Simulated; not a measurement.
# CaRb2Sb2, r2SCAN: a self-consistent calculation at fixed positions

Program: an electronic-structure code (development build), plane waves with its own PAW datasets. The cell is a known structure type with other elements put in, at an estimated volume. It was generated, and needn't be a real material.

## Input

Lengths are in Å, energies in eV and positions fractional. Keys for the starting density, mixing and convergence are left out.

```yaml
crystal:
  lattice:
    - [5.387578, 0.0, 0.0]
    - [-2.693789, 4.665782, 0.0]
    - [0.0, 0.0, 8.763486]
  atoms:
    - { symbol: Ca, position: [0.0, 0.0, 0.0] }
    - { symbol: Rb, position: [0.3333, 0.6667, 0.6315] }
    - { symbol: Rb, position: [0.6667, 0.3333, 0.3685] }
    - { symbol: Sb, position: [0.3333, 0.6667, 0.246] }
    - { symbol: Sb, position: [0.6667, 0.3333, 0.754] }
kpoints:
  mp_grid: { grid: [4, 4, 2], shift: [0.0, 0.0, 0.0] }
magnetization:
  spin_polarized: false
scf:
  occupations: { method: fermi_dirac, width: 0.0196 }
  lower_state_search: "off"
hamiltonian:
  pseudopotentials: { kind: paw }
  xc: r2scan
basis:
  ecutwfc: 500
```

## Result

- Free energy: -21376.4135 eV per cell, -4275.2827 eV per atom (its zero depends on the PAW datasets)
- Energy extrapolated to zero smearing: -21376.4057 eV per cell
- Valence electrons: 58
- k-points at the start of the run: 14
- Spin: not polarised

Electrons near each atom are the smooth valence density's integral over a sphere (radii in Å: Ca 1.40, Rb 1.40, Sb 1.40). The spheres may overlap, only waves up to 11 Å⁻¹ are summed, and the values aren't ionic charges.

| Atom | Electrons |
|---|---|
| Ca 1 | 8.18 |
| Rb 2 | 7.52 |
| Rb 3 | 7.52 |
| Sb 4 | 13.08 |
| Sb 5 | 13.08 |

Long-wave Fourier components of the smooth valence density, as its integral over the cell times exp(-iG·r), in electrons:

| h k l | d, Å | Re | Im |
|---|---|---|---|
| 0 0 1 | 8.764 | -1.09 | 0.00 |
| 0 1 0 | 4.666 | -10.8 | 0.00 |
| 1 0 0 | 4.666 | -10.8 | 0.00 |
| 1 -1 0 | 4.666 | -10.8 | 0.00 |
| 0 0 2 | 4.382 | -17.0 | 0.00 |
| 0 1 1 | 4.118 | 22.4 | 0.00 |
| 0 1 -1 | 4.118 | -1.63 | 0.00 |
| 1 0 1 | 4.118 | -1.63 | 0.00 |
| 1 0 -1 | 4.118 | 22.4 | 0.00 |
| 1 -1 1 | 4.118 | 22.4 | 0.00 |
| 1 -1 -1 | 4.118 | -1.62 | 0.00 |
| 0 1 2 | 3.194 | 23.9 | 0.00 |
| 0 1 -2 | 3.194 | 6.85 | 0.00 |
| 1 0 2 | 3.194 | 6.85 | 0.00 |

This state isn't known to be the ground state.
